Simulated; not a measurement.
# Ta, r2SCAN: a self-consistent calculation at fixed positions

Program: an electronic-structure code (development build), plane waves with its own PAW datasets. The cell matches entry 1534932 of the Crystallography Open Database, at 0.997 times its volume per atom.

## Input

Lengths are in Å, energies in eV and positions fractional. Keys for the starting density, mixing and convergence are left out.

```yaml
crystal:
  lattice:
    - [0.0, 2.10792536, 2.10792536]
    - [2.10792536, 0.0, 2.10792536]
    - [2.10792536, 2.10792536, 0.0]
  atoms:
    - { symbol: Ta, position: [0.0, 0.0, 0.0] }
kpoints:
  mp_grid: { grid: [7, 7, 7], shift: [0.0, 0.0, 0.0] }
magnetization:
  spin_polarized: false
scf:
  occupations: { method: fermi_dirac }
  lower_state_search: "off"
hamiltonian:
  pseudopotentials: { kind: paw }
  xc: r2scan
basis:
  ecutwfc: 500
```

## Result

- Free energy: -9944.0742 eV per cell, -9944.0742 eV per atom (its zero depends on the PAW datasets)
- Energy extrapolated to zero smearing: -9944.0499 eV per cell
- Valence electrons: 13
- k-points at the start of the run: 20
- Spin: not polarised

Electrons near each atom are the smooth valence density's integral over a sphere (radii in Å: Ta 1.40). The spheres may overlap, only waves up to 11 Å⁻¹ are summed, and the values aren't ionic charges.

| Atom | Electrons |
|---|---|
| Ta 1 | 11.24 |

Long-wave Fourier components of the smooth valence density, as its integral over the cell times exp(-iG·r), in electrons:

| h k l | d, Å | Re | Im |
|---|---|---|---|
| 0 0 1 | 2.434 | 4.88 | 0.00 |
| 0 1 0 | 2.434 | 4.88 | 0.00 |
| 1 0 0 | 2.434 | 4.88 | 0.00 |
| 1 1 1 | 2.434 | 4.88 | 0.00 |
| 0 1 1 | 2.108 | 3.78 | 0.00 |
| 1 0 1 | 2.108 | 3.78 | 0.00 |
| 1 1 0 | 2.108 | 3.78 | 0.00 |
| 0 1 -1 | 1.490 | 1.62 | 0.00 |
| 1 0 -1 | 1.490 | 1.62 | 0.00 |
| 1 1 2 | 1.490 | 1.62 | 0.00 |
| 1 2 1 | 1.490 | 1.62 | 0.00 |
| 1 -1 0 | 1.490 | 1.62 | 0.00 |
| 2 1 1 | 1.490 | 1.62 | 0.00 |
| 0 1 2 | 1.271 | 0.66 | 0.00 |

This state isn't known to be the ground state.
